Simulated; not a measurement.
# Br6Sn2Rb2, PBE with spin-orbit coupling: a self-consistent calculation at fixed positions

Program: an electronic-structure code (development build), plane waves with its own PAW datasets. The cell is a known structure type with other elements put in, at an estimated volume. It was generated, and needn't be a real material.

## Input

Lengths are in Å, energies in eV and positions fractional. Keys for the starting density, mixing and convergence are left out.

```yaml
crystal:
  lattice:
    - [8.008465, 0.0, 0.0]
    - [0.0, 8.008465, 0.0]
    - [0.0, 0.0, 5.686817]
  atoms:
    - { symbol: Br, position: [0.0, 0.0, 0.0] }
    - { symbol: Br, position: [0.5, 0.5, 0.0] }
    - { symbol: Br, position: [0.7763, 0.2763, 0.5] }
    - { symbol: Br, position: [0.7237, 0.7763, 0.5] }
    - { symbol: Br, position: [0.2237, 0.7237, 0.5] }
    - { symbol: Br, position: [0.2763, 0.2237, 0.5] }
    - { symbol: Sn, position: [0.0, 0.0, 0.5] }
    - { symbol: Sn, position: [0.5, 0.5, 0.5] }
    - { symbol: Rb, position: [0.5, 0.0, 0.0] }
    - { symbol: Rb, position: [0.0, 0.5, 0.0] }
kpoints:
  mp_grid: { grid: [3, 3, 3], shift: [0.5, 0.5, 0.0] }
magnetization:
  noncollinear: true
  spin_orbit: true
scf:
  occupations: { method: gaussian, width: 0.1483 }
hamiltonian:
  pseudopotentials: { kind: paw_fr }
  xc: pbe
basis:
  ecutwfc: 420
```

## Result

- Free energy: -35301.4610 eV per cell, -3530.1461 eV per atom (its zero depends on the PAW datasets)
- Energy extrapolated to zero smearing: -35301.4610 eV per cell
- Valence electrons: 88
- k-points at the start of the run: 6
- Spin: spinor wavefunctions, with every site's spin moment under 0.01 μB

Electrons near each atom are the smooth valence density's integral over a sphere (radii in Å: Br 1.40, Sn 1.40, Rb 1.40). The spheres may overlap, only waves up to 11 Å⁻¹ are summed, and the values aren't ionic charges.

| Atom | Electrons |
|---|---|
| Br 1 | 6.08 |
| Br 2 | 6.08 |
| Br 3 | 6.09 |
| Br 4 | 6.09 |
| Br 5 | 6.09 |
| Br 6 | 6.09 |
| Sn 7 | 12.07 |
| Sn 8 | 12.07 |
| Rb 9 | 7.42 |
| Rb 10 | 7.42 |

Long-wave Fourier components of the smooth valence density, as its integral over the cell times exp(-iG·r), in electrons:

| h k l | d, Å | Re | Im |
|---|---|---|---|
| 0 0 1 | 5.687 | -20.5 | 0.00 |
| 1 1 0 | 5.663 | 19.9 | 0.00 |
| 1 -1 0 | 5.663 | 19.9 | 0.00 |
| 1 1 1 | 4.013 | -21.7 | 0.00 |
| 1 1 -1 | 4.013 | -21.7 | 0.00 |
| 1 -1 1 | 4.013 | -21.7 | 0.00 |
| 1 -1 -1 | 4.013 | -21.7 | 0.00 |
| 0 2 0 | 4.004 | 23.1 | 0.00 |
| 2 0 0 | 4.004 | 23.1 | 0.00 |
| 1 2 0 | 3.582 | -4.90 | 0.00 |
| 1 -2 0 | 3.582 | 4.90 | 0.00 |
| 2 1 0 | 3.582 | 4.90 | 0.00 |
| 2 -1 0 | 3.582 | -4.90 | 0.00 |
| 0 2 1 | 3.274 | 11.2 | 0.00 |

This state isn't known to be the ground state.
